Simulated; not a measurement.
# LiRhF6, PBE with spin-orbit coupling: a self-consistent calculation at fixed positions

Program: an electronic-structure code (development build), plane waves with its own PAW datasets. The cell is strained, with displaced atoms. It was generated, and needn't be a real material.

## Input

Lengths are in Å, energies in eV and positions fractional. Keys for the starting density, mixing and convergence are left out.

```yaml
crystal:
  lattice:
    - [2.589964, 4.53308, 0.138204]
    - [-2.601122, 4.539522, 0.003354]
    - [0.125123, -2.950622, 4.482221]
  atoms:
    - { symbol: Li, position: [0.511522, 0.510678, 0.515227] }
    - { symbol: Rh, position: [0.011207, 0.98215, 0.015586] }
    - { symbol: F, position: [0.254569, 0.859909, 0.759594] }
    - { symbol: F, position: [0.628343, 0.250324, 0.751344] }
    - { symbol: F, position: [0.896299, 0.635537, 0.759577] }
    - { symbol: F, position: [0.757093, 0.129047, 0.254643] }
    - { symbol: F, position: [0.351348, 0.761197, 0.23739] }
    - { symbol: F, position: [0.091515, 0.343692, 0.218758] }
kpoints:
  mp_grid: { grid: [4, 4, 4], shift: [0.0, 0.5, 0.0] }
magnetization:
  noncollinear: true
  spin_orbit: true
scf:
  occupations: { method: fermi_dirac, width: 0.0167 }
hamiltonian:
  pseudopotentials: { kind: paw_fr }
  xc: pbe
basis:
  ecutwfc: 420
```

## Result

- Free energy: -11456.8961 eV per cell, -1432.1120 eV per atom (its zero depends on the PAW datasets)
- Energy extrapolated to zero smearing: -11456.8921 eV per cell
- Valence electrons: 62
- k-points at the start of the run: 32
- Spin: spinor wavefunctions, with every site's spin moment under 0.01 μB

Electrons near each atom are the smooth valence density's integral over a sphere (radii in Å: Li 1.40, Rh 1.40, F 0.96). The spheres may overlap, only waves up to 11 Å⁻¹ are summed, and the values aren't ionic charges.

| Atom | Electrons |
|---|---|
| Li 1 | 3.33 |
| Rh 2 | 17.15 |
| F 3 | 6.66 |
| F 4 | 6.59 |
| F 5 | 6.67 |
| F 6 | 6.68 |
| F 7 | 6.69 |
| F 8 | 6.68 |

Long-wave Fourier components of the smooth valence density, as the integral over the cell of the density times exp(-iG·r), in electrons:

| h k l | d, Å | Re | Im |
|---|---|---|---|
| 0 0 1 | 4.523 | 13.3 | -0.83 |
| 1 0 0 | 4.347 | 12.9 | -0.83 |
| 1 1 -1 | 4.260 | 13.4 | 1.47 |
| 0 1 0 | 4.241 | 11.7 | 1.29 |
| 1 1 0 | 3.827 | 20.7 | -0.71 |
| 0 1 -1 | 3.808 | 19.4 | 4.14 |
| 1 0 -1 | 3.645 | 18.5 | 0.33 |
| 1 0 1 | 2.792 | 8.67 | -4.15 |
| 1 1 -2 | 2.676 | 6.18 | 1.60 |
| 0 1 1 | 2.672 | 5.00 | -1.27 |
| 1 2 -1 | 2.616 | -3.63 | 1.60 |
| 2 1 -1 | 2.607 | -0.12 | 0.15 |
| 1 -1 0 | 2.593 | -4.87 | -1.94 |
| 1 1 1 | 2.362 | 3.11 | -1.43 |

A later search on this cell and these settings reached a state 30 meV per atom lower, so the state above isn't the ground state.
